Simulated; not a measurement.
# LuO14RuBa2Li2Mn4, a composed functional: a self-consistent calculation at fixed positions

Program: an electronic-structure code (development build), plane waves with its own PAW datasets. The cell is a stack of two films. It was generated, and needn't be a real material.

## Input

Lengths are in Å, energies in eV and positions fractional. Keys for the starting density, mixing and convergence are left out.

```yaml
crystal:
  lattice:
    - [6.04463, -0.121267, -0.040032]
    - [2.917294, 5.035785, -0.018855]
    - [-0.0717, 0.002402, 10.870887]
  atoms:
    - { symbol: Lu, position: [0.249556, 0.158839, 0.278963] }
    - { symbol: O, position: [0.398794, 0.356118, 0.156487] }
    - { symbol: O, position: [0.073214, 0.513165, 0.41484] }
    - { symbol: O, position: [0.080543, 0.978902, 0.420458] }
    - { symbol: O, position: [0.413824, 0.832577, 0.177081] }
    - { symbol: O, position: [0.544464, 0.011536, 0.405174] }
    - { symbol: O, position: [0.897442, 0.332419, 0.155443] }
    - { symbol: Ru, position: [0.604142, 0.467435, 0.080743], spin: 2.0 }
    - { symbol: Ba, position: [0.557492, 0.531703, 0.386984] }
    - { symbol: Ba, position: [0.894665, 0.874471, 0.166102] }
    - { symbol: Li, position: [0.420534, 0.579721, 0.730052] }
    - { symbol: Li, position: [0.669981, 0.964778, 0.839294] }
    - { symbol: Mn, position: [0.875993, 0.105797, 0.556238], spin: -4.5 }
    - { symbol: Mn, position: [0.422775, 0.05519, 0.545239], spin: 4.5 }
    - { symbol: Mn, position: [0.046157, 0.241657, 0.791737], spin: 4.5 }
    - { symbol: Mn, position: [0.898589, 0.566352, 0.56193], spin: -4.5 }
    - { symbol: O, position: [0.8945, 0.109001, 0.899225] }
    - { symbol: O, position: [0.734522, 0.419214, 0.647718] }
    - { symbol: O, position: [0.750993, 0.911555, 0.649877] }
    - { symbol: O, position: [0.217369, 0.963087, 0.657086] }
    - { symbol: O, position: [0.353051, 0.116266, 0.889882] }
    - { symbol: O, position: [0.167149, 0.439908, 0.660171] }
    - { symbol: O, position: [0.934842, 0.547964, 0.87782] }
    - { symbol: O, position: [0.38719, 0.625376, 0.899859] }
kpoints:
  mp_grid: { grid: [4, 4, 2], shift: [0.5, 0.5, 0.5] }
magnetization:
  spin_polarized: true
scf:
  occupations: { method: fermi_dirac }
hamiltonian:
  pseudopotentials: { kind: paw }
  xc: { exchange: r2scan, correlation: pbesol }
basis:
  ecutwfc: 500
```

## Result

- Free energy: -56627.8949 eV per cell, -2359.4956 eV per atom (its zero depends on the PAW datasets)
- Energy extrapolated to zero smearing: -56627.7993 eV per cell
- Valence electrons: 211
- k-points at the start of the run: 16
- Spin: collinear

Electrons near each atom are the smooth valence density's integral over a sphere (radii in Å: Lu 1.40, O 0.95, Ru 1.40, Ba 1.40, Li 1.40, Mn 1.40). The spheres may overlap, only waves up to 11 Å⁻¹ are summed, and the values aren't ionic charges. The spin moments are the program's own, from other spheres that don't overlap.

| Atom | Electrons | Spin moment, μB |
|---|---|---|
| Lu 1 | 23.30 | 0.01 |
| O 2 | 5.73 | 0.11 |
| O 3 | 5.67 | -0.04 |
| O 4 | 5.69 | -0.06 |
| O 5 | 5.71 | 0.03 |
| O 6 | 5.91 | 0.05 |
| O 7 | 5.82 | 0.20 |
| Ru 8 | 15.52 | 0.89 |
| Ba 9 | 7.42 | -0.03 |
| Ba 10 | 7.31 | 0.00 |
| Li 11 | 3.46 | 0.00 |
| Li 12 | 3.52 | 0.00 |
| Mn 13 | 15.09 | -3.22 |
| Mn 14 | 15.13 | 2.91 |
| Mn 15 | 15.02 | 2.58 |
| Mn 16 | 15.54 | -2.81 |
| O 17 | 5.54 | -0.24 |
| O 18 | 5.79 | -0.05 |
| O 19 | 5.68 | -0.06 |
| O 20 | 5.70 | -0.08 |
| O 21 | 5.42 | -0.76 |
| O 22 | 5.68 | -0.02 |
| O 23 | 5.50 | -0.40 |
| O 24 | 5.35 | -0.75 |

Long-wave Fourier components of the smooth valence density, as its integral over the cell times exp(-iG·r), in electrons:

| h k l | d, Å | Re | Im |
|---|---|---|---|
| 0 0 1 | 10.870 | -30.2 | -0.92 |
| 0 0 2 | 5.435 | -3.18 | -18.1 |
| 1 0 0 | 5.291 | 11.0 | -7.44 |
| 1 1 0 | 5.105 | -19.9 | -34.3 |
| 0 1 0 | 5.093 | 9.91 | -38.4 |
| 1 0 -1 | 4.779 | 3.75 | -23.1 |
| 1 0 1 | 4.736 | -29.8 | 24.0 |
| 1 1 -1 | 4.641 | 25.3 | -4.12 |
| 0 1 1 | 4.612 | -24.6 | -2.08 |
| 0 1 -1 | 4.612 | -18.3 | 4.05 |
| 1 1 1 | 4.601 | 24.4 | -0.20 |
| 1 0 -2 | 3.813 | -30.7 | 25.3 |
| 1 0 2 | 3.769 | 17.9 | 34.0 |
| 1 1 -2 | 3.742 | 11.0 | 26.4 |

This state isn't known to be the ground state.
